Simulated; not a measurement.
# Br6La2, r2SCAN: a self-consistent calculation at fixed positions

Program: an electronic-structure code (development build), plane waves with its own PAW datasets. The cell is a crystal's, with a point defect. It was generated, and needn't be a real material.

## Input

Lengths are in Å, energies in eV and positions fractional. Keys for the starting density, mixing and convergence are left out.

```yaml
crystal:
  lattice:
    - [8.079395, 0.028431, -0.106224]
    - [-4.015076, 7.080333, -0.039483]
    - [-0.060174, -0.060568, 4.562298]
  atoms:
    - { symbol: Br, position: [0.401879, 0.290788, 0.219425] }
    - { symbol: Br, position: [0.069975, 0.40021, 0.660433] }
    - { symbol: La, position: [0.690375, 0.058427, 0.290565] }
    - { symbol: Br, position: [0.57535, 0.688621, 0.729348] }
    - { symbol: Br, position: [0.93054, 0.641694, 0.236221] }
    - { symbol: Br, position: [0.294825, 0.920264, 0.799324] }
    - { symbol: Br, position: [0.338991, 0.653297, 0.272984] }
    - { symbol: La, position: [0.67129, 0.344279, 0.731181] }
kpoints:
  mp_grid: { grid: [3, 3, 4], shift: [0.0, 0.0, 0.5] }
magnetization:
  spin_polarized: false
scf:
  occupations: { method: fermi_dirac }
  lower_state_search: "off"
hamiltonian:
  pseudopotentials: { kind: paw }
  xc: r2scan
basis:
  ecutwfc: 500
```

## Result

- Free energy: -29295.0081 eV per cell, -3661.8760 eV per atom (its zero depends on the PAW datasets)
- Energy extrapolated to zero smearing: -29294.9228 eV per cell
- Valence electrons: 64
- k-points at the start of the run: 18
- Spin: not polarised

Electrons near each atom are the smooth valence density's integral over a sphere (radii in Å: Br 1.40, La 1.40). The spheres may overlap, only waves up to 11 Å⁻¹ are summed, and the values aren't ionic charges.

| Atom | Electrons |
|---|---|
| Br 1 | 6.09 |
| Br 2 | 6.04 |
| La 3 | 8.09 |
| Br 4 | 6.05 |
| Br 5 | 6.04 |
| Br 6 | 6.01 |
| Br 7 | 6.06 |
| La 8 | 8.15 |

Long-wave Fourier components of the smooth valence density, as its integral over the cell times exp(-iG·r), in electrons:

| h k l | d, Å | Re | Im |
|---|---|---|---|
| 0 1 0 | 7.093 | -7.41 | -1.50 |
| 1 0 0 | 7.039 | -11.5 | 3.97 |
| 1 -1 0 | 7.000 | -11.7 | -0.75 |
| 0 0 1 | 4.560 | -3.52 | -0.52 |
| 1 1 0 | 4.092 | 0.80 | 1.80 |
| 1 -2 0 | 4.069 | 0.69 | -0.02 |
| 2 -1 0 | 4.039 | -2.49 | -2.68 |
| 1 0 -1 | 3.891 | -0.45 | -1.93 |
| 0 1 -1 | 3.882 | 0.18 | 4.42 |
| 1 -1 -1 | 3.838 | -1.07 | -4.08 |
| 1 -1 1 | 3.804 | 4.65 | -5.75 |
| 0 1 1 | 3.791 | 3.75 | -1.23 |
| 1 0 1 | 3.766 | -1.68 | -2.58 |
| 0 2 0 | 3.546 | -3.15 | 0.09 |

This state isn't known to be the ground state.
